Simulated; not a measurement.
# Ge2LaHg2, HSE06: a self-consistent calculation at fixed positions

Program: an electronic-structure code (development build), plane waves with its own PAW datasets. The cell is a known structure type with other elements put in, at an estimated volume. It was generated, and needn't be a real material.

## Input

Lengths are in Å, energies in eV and positions fractional. Keys for the starting density, mixing and convergence are left out.

```yaml
crystal:
  lattice:
    - [0.0, 4.67272, 0.0]
    - [4.67272, 0.0, 0.0]
    - [2.33636, 2.33636, -5.99604]
  atoms:
    - { symbol: Ge, position: [0.75, 0.25, 0.5] }
    - { symbol: Ge, position: [0.25, 0.75, 0.5] }
    - { symbol: La, position: [0.0, 0.0, 0.0] }
    - { symbol: Hg, position: [0.378, 0.378, 0.244] }
    - { symbol: Hg, position: [0.622, 0.622, 0.756] }
kpoints:
  mp_grid: { grid: [3, 3, 2], shift: [0, 0, 0] }
magnetization:
  spin_polarized: false
scf:
  occupations: { method: gaussian, width: 0.1175 }
hamiltonian:
  pseudopotentials: { kind: paw }
  xc: hse06
basis:
  ecutwfc: 420
```

## Result

The hybrid ran on the mesh above. Its free energy and density were then corrected to a 4×4×3 mesh, by adding the change that a PBE run showed between the two meshes.

- Free energy: -42480.4934 eV per cell, -8496.0987 eV per atom (its zero depends on the PAW datasets)
- Valence electrons: 79
- k-points at the start of the run: 8
- Spin: not polarised

Electrons near each atom are the smooth valence density's integral over a sphere (radii in Å: Ge 1.40, La 1.40, Hg 1.40). The spheres may overlap, only waves up to 11 Å⁻¹ are summed, and the values aren't ionic charges.

| Atom | Electrons |
|---|---|
| Ge 1 | 12.70 |
| Ge 2 | 12.70 |
| La 3 | 8.04 |
| Hg 4 | 18.65 |
| Hg 5 | 18.65 |

Long-wave Fourier components of the smooth valence density, as its integral over the cell times exp(-iG·r), in electrons:

| h k l | d, Å | Re | Im |
|---|---|---|---|
| 0 0 1 | 5.996 | -15.6 | 0.00 |
| 0 1 0 | 4.354 | -16.5 | 0.00 |
| 0 1 1 | 4.354 | -16.5 | 0.00 |
| 1 0 0 | 4.354 | -16.5 | 0.00 |
| 1 0 1 | 4.354 | -16.5 | 0.00 |
| 1 1 1 | 3.304 | 11.0 | 0.00 |
| 1 -1 0 | 3.304 | 11.0 | 0.00 |
| 0 1 2 | 3.038 | 20.7 | 0.00 |
| 0 1 -1 | 3.038 | 20.8 | 0.00 |
| 1 0 2 | 3.038 | 20.7 | 0.00 |
| 1 0 -1 | 3.038 | 20.8 | 0.00 |
| 0 0 2 | 2.998 | -1.85 | 0.00 |
| 1 1 0 | 2.894 | 23.4 | 0.00 |
| 1 1 2 | 2.894 | 23.4 | 0.00 |

This state isn't known to be the ground state.
